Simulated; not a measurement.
# LiS2Rb, BLYP: a self-consistent calculation at fixed positions

Program: an electronic-structure code (development build), plane waves with its own PAW datasets. The cell is a known structure type with other elements put in, then strained and with its atoms displaced. It was generated, and needn't be a real material.

## Input

Lengths are in Å, energies in eV and positions fractional. Keys for the starting density, mixing and convergence are left out.

```yaml
crystal:
  lattice:
    - [1.924587, 3.366055, 0.069219]
    - [-2.008816, 3.414684, 0.011428]
    - [0.13831, -2.171433, 7.366851]
  atoms:
    - { symbol: Li, position: [0.494578, 0.481826, 0.478522] }
    - { symbol: S, position: [0.236138, 0.180844, 0.667429] }
    - { symbol: S, position: [0.784417, 0.800098, 0.311104] }
    - { symbol: Rb, position: [0.989924, 0.978603, 0.996854] }
kpoints:
  mp_grid: { grid: [5, 5, 3], shift: [0.0, 0.0, 0.5] }
magnetization:
  spin_polarized: false
scf:
  occupations: { method: gaussian, width: 0.0107 }
  lower_state_search: "off"
hamiltonian:
  pseudopotentials: { kind: paw }
  xc: blyp
basis:
  ecutwfc: 420
```

## Result

- Free energy: -5299.6908 eV per cell, -1324.9227 eV per atom (its zero depends on the PAW datasets)
- Energy extrapolated to zero smearing: -5299.6905 eV per cell
- Valence electrons: 24
- k-points at the start of the run: 38
- Spin: not polarised

Electrons near each atom are the smooth valence density's integral over a sphere (radii in Å: Li 1.40, S 1.32, Rb 1.40). The spheres may overlap, only waves up to 11 Å⁻¹ are summed, and the values aren't ionic charges.

| Atom | Electrons |
|---|---|
| Li 1 | 2.71 |
| S 2 | 5.04 |
| S 3 | 5.10 |
| Rb 4 | 7.49 |

Long-wave Fourier components of the smooth valence density, as its integral over the cell times exp(-iG·r), in electrons:

| h k l | d, Å | Re | Im |
|---|---|---|---|
| 0 0 1 | 7.390 | 0.33 | -0.53 |
| 0 0 2 | 3.695 | 2.69 | 0.18 |
| 0 1 0 | 3.391 | 5.17 | 0.57 |
| 1 0 0 | 3.345 | 3.75 | 0.18 |
| 1 1 -1 | 3.338 | 2.25 | 0.81 |
| 0 1 -1 | 3.297 | 0.57 | 0.54 |
| 1 1 0 | 3.263 | 1.23 | 1.23 |
| 1 0 -1 | 3.186 | 0.89 | 0.73 |
| 1 0 1 | 2.925 | 9.95 | 0.65 |
| 0 1 1 | 2.904 | 9.05 | 1.49 |
| 1 1 -2 | 2.860 | 10.1 | -0.22 |
| 0 1 -2 | 2.736 | 4.02 | 0.44 |
| 1 1 1 | 2.725 | 5.44 | 0.52 |
| 1 0 -2 | 2.632 | 4.42 | -0.07 |

This state isn't known to be the ground state.
